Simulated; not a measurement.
# N2Mg4F2, r2SCAN0: a self-consistent calculation at fixed positions

Program: an electronic-structure code (development build), plane waves with its own PAW datasets. The cell matches entry 1528308 of the Crystallography Open Database, at 1.009 times its volume per atom.

## Input

Lengths are in Å, energies in eV and positions fractional. Keys for the starting density, mixing and convergence are left out.

```yaml
crystal:
  lattice:
    - [0.0, 4.198796, 0.0]
    - [4.198796, 0.0, 0.0]
    - [2.099398, 2.099398, -5.036348]
  atoms:
    - { symbol: "N", position: [0.5, 0.5, 0.0] }
    - { symbol: "N", position: [0.25, 0.75, 0.5] }
    - { symbol: Mg, position: [0.1595, 0.1595, 0.681] }
    - { symbol: Mg, position: [0.9095, 0.4095, 0.181] }
    - { symbol: Mg, position: [0.5905, 0.0905, 0.819] }
    - { symbol: Mg, position: [0.8405, 0.8405, 0.319] }
    - { symbol: F, position: [0.0, 0.0, 0.0] }
    - { symbol: F, position: [0.75, 0.25, 0.5] }
kpoints:
  mp_grid: { grid: [3, 3, 2], shift: [0, 0, 0] }
magnetization:
  spin_polarized: false
scf:
  occupations: { method: gaussian, width: 0.0624 }
hamiltonian:
  pseudopotentials: { kind: paw }
  xc: r2scan0
basis:
  ecutwfc: 500
```

## Result

The hybrid ran on the mesh above. Its free energy and density were then corrected to a 5×5×4 mesh, by adding the change that an r2SCAN run showed between the two meshes.

- Free energy: -10086.3048 eV per cell, -1260.7881 eV per atom (its zero depends on the PAW datasets)
- Valence electrons: 64
- k-points at the start of the run: 8
- Spin: not polarised

Electrons near each atom are the smooth valence density's integral over a sphere (radii in Å: N 1.02, Mg 1.40, F 0.96). The spheres may overlap, only waves up to 11 Å⁻¹ are summed, and the values aren't ionic charges.

| Atom | Electrons |
|---|---|
| N 1 | 4.69 |
| N 2 | 4.69 |
| Mg 3 | 10.49 |
| Mg 4 | 10.49 |
| Mg 5 | 10.49 |
| Mg 6 | 10.49 |
| F 7 | 7.03 |
| F 8 | 7.03 |

Long-wave Fourier components of the smooth valence density, as its integral over the cell times exp(-iG·r), in electrons:

| h k l | d, Å | Re | Im |
|---|---|---|---|
| 0 1 0 | 3.876 | 10.0 | -10.0 |
| 0 1 1 | 3.876 | 10.0 | 10.0 |
| 1 0 0 | 3.876 | 10.0 | 10.0 |
| 1 0 1 | 3.876 | 10.0 | -10.0 |
| 0 1 2 | 2.622 | -11.1 | 11.1 |
| 0 1 -1 | 2.622 | -11.1 | -11.1 |
| 1 0 2 | 2.622 | -11.1 | -11.1 |
| 1 0 -1 | 2.622 | -11.1 | 11.1 |
| 1 1 0 | 2.558 | 4.90 | 0.00 |
| 1 1 2 | 2.558 | 4.90 | 0.00 |
| 1 -1 1 | 2.558 | 4.91 | 0.00 |
| 1 -1 -1 | 2.558 | 4.91 | 0.00 |
| 0 0 2 | 2.518 | -1.28 | 0.00 |
| 0 2 1 | 2.099 | 36.6 | 0.00 |

This state isn't known to be the ground state.
